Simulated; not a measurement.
# Mg4Co4B4, PBE: a self-consistent calculation at fixed positions

Program: an electronic-structure code (development build), plane waves with its own PAW datasets. The cell is a known structure type with other elements put in, then strained and with its atoms displaced. It was generated, and needn't be a real material.

## Input

Lengths are in Å, energies in eV and positions fractional. Keys for the starting density, mixing and convergence are left out.

```yaml
crystal:
  lattice:
    - [5.711388, -0.018082, -0.002033]
    - [-0.010312, 3.251213, 0.009914]
    - [-0.002359, 0.020173, 6.522334]
  atoms:
    - { symbol: Mg, position: [0.055304, 0.262266, 0.169245] }
    - { symbol: Mg, position: [0.470894, 0.766874, 0.685682] }
    - { symbol: Mg, position: [0.513167, 0.296285, 0.313756] }
    - { symbol: Mg, position: [0.968248, 0.719117, 0.83802] }
    - { symbol: Co, position: [0.153785, 0.261332, 0.545015] }
    - { symbol: Co, position: [0.342646, 0.744175, 0.058249] }
    - { symbol: Co, position: [0.653077, 0.256936, 0.946528] }
    - { symbol: Co, position: [0.86732, 0.72039, 0.437571] }
    - { symbol: B, position: [0.755736, 0.174373, 0.618583] }
    - { symbol: B, position: [0.723276, 0.724577, 0.127193] }
    - { symbol: B, position: [0.264178, 0.266581, 0.867315] }
    - { symbol: B, position: [0.229183, 0.792561, 0.396373] }
kpoints:
  mp_grid: { grid: [3, 6, 3], shift: [0.5, 0.0, 0.0] }
magnetization:
  spin_polarized: false
scf:
  occupations: { method: fermi_dirac }
  lower_state_search: "off"
hamiltonian:
  pseudopotentials: { kind: paw }
  xc: pbe
basis:
  ecutwfc: 420
```

## Result

- Free energy: -28822.6321 eV per cell, -2401.8860 eV per atom (its zero depends on the PAW datasets)
- Energy extrapolated to zero smearing: -28822.5255 eV per cell
- Valence electrons: 120
- k-points at the start of the run: 28
- Spin: not polarised

Electrons near each atom are the smooth valence density's integral over a sphere (radii in Å: Mg 1.40, Co 1.39, B 1.15). The spheres may overlap, only waves up to 11 Å⁻¹ are summed, and the values aren't ionic charges.

| Atom | Electrons |
|---|---|
| Mg 1 | 9.73 |
| Mg 2 | 9.74 |
| Mg 3 | 9.71 |
| Mg 4 | 9.65 |
| Co 5 | 17.52 |
| Co 6 | 17.37 |
| Co 7 | 17.34 |
| Co 8 | 17.30 |
| B 9 | 2.87 |
| B 10 | 3.00 |
| B 11 | 2.98 |
| B 12 | 3.21 |

Long-wave Fourier components of the smooth valence density, as its integral over the cell times exp(-iG·r), in electrons:

| h k l | d, Å | Re | Im |
|---|---|---|---|
| 0 0 1 | 6.522 | 1.58 | -2.06 |
| 1 0 0 | 5.711 | 1.08 | -3.69 |
| 1 0 -1 | 4.298 | -16.2 | 2.55 |
| 1 0 1 | 4.295 | -20.9 | 0.34 |
| 0 0 2 | 3.261 | 23.4 | 1.90 |
| 0 1 0 | 3.251 | -7.05 | 0.09 |
| 0 1 1 | 2.917 | -3.99 | 3.22 |
| 0 1 -1 | 2.903 | 5.01 | -2.30 |
| 2 0 0 | 2.856 | 5.29 | -0.38 |
| 1 -1 0 | 2.833 | -1.15 | -2.68 |
| 1 0 -2 | 2.833 | 28.8 | -3.90 |
| 1 0 2 | 2.831 | -20.1 | 2.07 |
| 1 1 0 | 2.818 | -2.64 | 0.23 |
| 2 0 -1 | 2.617 | -7.27 | -1.64 |

This state isn't known to be the ground state.
